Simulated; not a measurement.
# O6HfNa2H6, PBE: a self-consistent calculation at fixed positions

Program: an electronic-structure code (development build), plane waves with its own PAW datasets. The cell is strained, with displaced atoms. It was generated, and needn't be a real material.

## Input

Lengths are in Å, energies in eV and positions fractional. Keys for the starting density, mixing and convergence are left out.

```yaml
crystal:
  lattice:
    - [3.004188, 1.77266, 4.65008]
    - [-3.005642, 1.559832, 4.728866]
    - [-0.185041, -3.561922, 4.773411]
  atoms:
    - { symbol: O, position: [0.575383, 0.874655, 0.291618] }
    - { symbol: O, position: [0.296792, 0.579318, 0.871591] }
    - { symbol: O, position: [0.864207, 0.285547, 0.590697] }
    - { symbol: O, position: [0.418644, 0.12886, 0.710321] }
    - { symbol: O, position: [0.71507, 0.408247, 0.133313] }
    - { symbol: O, position: [0.14495, 0.699653, 0.410473] }
    - { symbol: Hf, position: [0.507665, 0.496363, 0.501736] }
    - { symbol: Na, position: [0.835809, 0.832359, 0.830425] }
    - { symbol: Na, position: [0.175088, 0.161851, 0.167735] }
    - { symbol: H, position: [0.642456, 0.938891, 0.366756] }
    - { symbol: H, position: [0.375225, 0.637109, 0.931708] }
    - { symbol: H, position: [0.947404, 0.371503, 0.636741] }
    - { symbol: H, position: [0.364187, 0.048961, 0.634548] }
    - { symbol: H, position: [0.632111, 0.362305, 0.050398] }
    - { symbol: H, position: [0.056442, 0.63223, 0.360874] }
kpoints:
  mp_grid: { grid: [4, 4, 4], shift: [0.0, 0.0, 0.0] }
magnetization:
  spin_polarized: false
scf:
  occupations: { method: fermi_dirac }
  lower_state_search: "off"
hamiltonian:
  pseudopotentials: { kind: paw }
  xc: pbe
basis:
  ecutwfc: 420
```

## Result

- Free energy: -22203.2957 eV per cell, -1480.2197 eV per atom (its zero depends on the PAW datasets)
- Energy extrapolated to zero smearing: -22203.2957 eV per cell
- Valence electrons: 86
- k-points at the start of the run: 36
- Spin: not polarised

Electrons near each atom are the smooth valence density's integral over a sphere (radii in Å: O 0.95, Hf 1.40, Na 1.40, H 0.66). The spheres may overlap, only waves up to 11 Å⁻¹ are summed, and the values aren't ionic charges.

| Atom | Electrons |
|---|---|
| O 1 | 5.89 |
| O 2 | 5.90 |
| O 3 | 5.86 |
| O 4 | 5.87 |
| O 5 | 5.82 |
| O 6 | 5.89 |
| Hf 7 | 24.43 |
| Na 8 | 8.37 |
| Na 9 | 8.39 |
| H 10 | 1.03 |
| H 11 | 1.17 |
| H 12 | 0.92 |
| H 13 | 0.97 |
| H 14 | 0.96 |
| H 15 | 1.04 |

Long-wave Fourier components of the smooth valence density, as its integral over the cell times exp(-iG·r), in electrons:

| h k l | d, Å | Re | Im |
|---|---|---|---|
| 1 0 0 | 4.954 | -20.2 | 0.50 |
| 0 0 1 | 4.944 | -19.1 | 0.27 |
| 0 1 0 | 4.764 | -18.8 | -0.88 |
| 1 1 1 | 4.715 | -34.2 | 0.94 |
| 0 1 1 | 4.354 | 16.1 | -0.03 |
| 1 1 0 | 4.137 | 16.1 | -0.37 |
| 1 0 1 | 4.098 | 14.9 | -0.89 |
| 1 0 -1 | 3.104 | 18.2 | -0.96 |
| 1 -1 0 | 2.999 | 16.0 | -1.15 |
| 1 1 2 | 2.970 | 7.95 | -0.60 |
| 0 1 -1 | 2.921 | 16.7 | 0.54 |
| 1 2 1 | 2.904 | 7.53 | 0.20 |
| 2 1 1 | 2.902 | 7.95 | -1.63 |
| 1 -1 -1 | 2.654 | -3.42 | -0.50 |

This state isn't known to be the ground state.
